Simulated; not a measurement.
# Si2O6Na3, a composed functional: a self-consistent calculation at fixed positions

Program: an electronic-structure code (development build), plane waves with its own PAW datasets. The cell is a crystal's, with a point defect. It was generated, and needn't be a real material.

## Input

Lengths are in Å, energies in eV and positions fractional. Keys for the starting density, mixing and convergence are left out.

```yaml
crystal:
  lattice:
    - [0.085163, 6.051044, -0.104647]
    - [5.034961, -2.951747, 0.006129]
    - [0.042607, 0.083613, -4.764865]
  atoms:
    - { symbol: Si, position: [0.136242, 0.996787, 0.448907] }
    - { symbol: Si, position: [0.842097, 0.000608, 0.947191] }
    - { symbol: O, position: [0.402302, 0.270534, 0.516824] }
    - { symbol: O, position: [0.596645, 0.755347, 0.018044] }
    - { symbol: O, position: [0.180797, 0.753868, 0.494364] }
    - { symbol: O, position: [0.824174, 0.247361, 0.005752] }
    - { symbol: Na, position: [0.522412, 0.696601, 0.468987] }
    - { symbol: Na, position: [0.167202, 0.670685, 0.007297] }
    - { symbol: Na, position: [0.838526, 0.320509, 0.501252] }
    - { symbol: O, position: [0.063168, 0.992674, 0.093752] }
    - { symbol: O, position: [0.906241, 0.035902, 0.642547] }
kpoints:
  mp_grid: { grid: [4, 4, 4], shift: [0.0, 0.0, 0.5] }
magnetization:
  spin_polarized: false
scf:
  occupations: { method: gaussian, width: 0.1043 }
  lower_state_search: "off"
hamiltonian:
  pseudopotentials: { kind: paw }
  xc:
    exchange: { pbe: { weight: 1.0, kappa: 1.178, mu: 0.2641 } }
    correlation: pbe
basis:
  ecutwfc: 420
```

## Result

- Free energy: -9212.6630 eV per cell, -837.5148 eV per atom (its zero depends on the PAW datasets)
- Energy extrapolated to zero smearing: -9212.6333 eV per cell
- Valence electrons: 71
- k-points at the start of the run: 32
- Spin: not polarised

Electrons near each atom are the smooth valence density's integral over a sphere (radii in Å: Si 1.40, O 0.95, Na 1.40). The spheres may overlap, only waves up to 11 Å⁻¹ are summed, and the values aren't ionic charges.

| Atom | Electrons |
|---|---|
| Si 1 | 6.40 |
| Si 2 | 9.76 |
| O 3 | 5.70 |
| O 4 | 5.88 |
| O 5 | 5.84 |
| O 6 | 5.85 |
| Na 7 | 8.52 |
| Na 8 | 8.41 |
| Na 9 | 8.55 |
| O 10 | 5.97 |
| O 11 | 6.09 |

Long-wave Fourier components of the smooth valence density, as its integral over the cell times exp(-iG·r), in electrons:

| h k l | d, Å | Re | Im |
|---|---|---|---|
| 1 0 0 | 5.260 | 8.43 | 2.02 |
| 1 -1 0 | 5.132 | -3.64 | 10.2 |
| 0 1 0 | 5.075 | 5.50 | 6.20 |
| 0 0 1 | 4.762 | -6.29 | -0.96 |
| 1 0 1 | 3.601 | 4.42 | 2.27 |
| 1 -1 1 | 3.527 | -4.91 | 3.45 |
| 0 1 1 | 3.503 | 7.57 | 8.30 |
| 1 0 -1 | 3.464 | 11.1 | -1.43 |
| 1 -1 -1 | 3.456 | 0.35 | 3.01 |
| 0 1 -1 | 3.443 | 0.08 | 5.15 |
| 2 -1 0 | 3.023 | -24.5 | -4.44 |
| 1 1 0 | 2.989 | 21.6 | -6.07 |
| 1 -2 0 | 2.918 | 19.5 | -2.08 |
| 2 0 0 | 2.630 | 1.94 | -0.43 |

This state isn't known to be the ground state.
